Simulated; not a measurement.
# CsZn4As3, PBE: a self-consistent calculation at fixed positions

Program: an electronic-structure code (development build), plane waves with its own PAW datasets. The cell matches entry 4326066 of the Crystallography Open Database, at 1.035 times its volume per atom.

## Input

Lengths are in Å, energies in eV and positions fractional. Keys for the starting density, mixing and convergence are left out.

```yaml
crystal:
  lattice:
    - [4.22722, 0.0, 0.0]
    - [0.0, 4.22722, 0.0]
    - [0.0, 0.0, 10.69323]
  atoms:
    - { symbol: Cs, position: [0.0, 0.0, 0.5] }
    - { symbol: Zn, position: [0.0, 0.5, 0.15487] }
    - { symbol: Zn, position: [0.5, 0.0, 0.15487] }
    - { symbol: Zn, position: [0.0, 0.5, 0.84513] }
    - { symbol: Zn, position: [0.5, 0.0, 0.84513] }
    - { symbol: As, position: [0.5, 0.5, 0.28373] }
    - { symbol: As, position: [0.5, 0.5, 0.71627] }
    - { symbol: As, position: [0.0, 0.0, 0.0] }
kpoints:
  mp_grid: { grid: [4, 4, 2], shift: [0.5, 0.5, 0.0] }
magnetization:
  spin_polarized: false
scf:
  occupations: { method: fermi_dirac }
  lower_state_search: "off"
hamiltonian:
  pseudopotentials: { kind: paw }
  xc: pbe
basis:
  ecutwfc: 420
```

## Result

- Free energy: -33517.9205 eV per cell, -4189.7401 eV per atom (its zero depends on the PAW datasets)
- Energy extrapolated to zero smearing: -33517.9203 eV per cell
- Valence electrons: 102
- k-points at the start of the run: 6
- Spin: not polarised

Electrons near each atom are the smooth valence density's integral over a sphere (radii in Å: Cs 1.40, Zn 1.40, As 1.40). The spheres may overlap, only waves up to 11 Å⁻¹ are summed, and the values aren't ionic charges.

| Atom | Electrons |
|---|---|
| Cs 1 | 6.75 |
| Zn 2 | 11.22 |
| Zn 3 | 11.22 |
| Zn 4 | 11.22 |
| Zn 5 | 11.22 |
| As 6 | 14.15 |
| As 7 | 14.15 |
| As 8 | 14.19 |

Long-wave Fourier components of the smooth valence density, as its integral over the cell times exp(-iG·r), in electrons:

| h k l | d, Å | Re | Im |
|---|---|---|---|
| 0 0 1 | 10.693 | 26.3 | 0.00 |
| 0 0 2 | 5.347 | -20.2 | 0.00 |
| 0 1 0 | 4.227 | -7.28 | 0.00 |
| 1 0 0 | 4.227 | -7.28 | 0.00 |
| 0 1 1 | 3.931 | 12.1 | 0.00 |
| 0 1 -1 | 3.931 | 12.1 | 0.00 |
| 1 0 1 | 3.931 | 12.1 | 0.00 |
| 1 0 -1 | 3.931 | 12.1 | 0.00 |
| 0 0 3 | 3.564 | -15.2 | 0.00 |
| 0 1 2 | 3.316 | 33.9 | 0.00 |
| 0 1 -2 | 3.316 | 33.9 | 0.00 |
| 1 0 2 | 3.316 | 33.9 | 0.00 |
| 1 0 -2 | 3.316 | 33.9 | 0.00 |
| 1 1 0 | 2.989 | -0.39 | 0.00 |

This state isn't known to be the ground state.
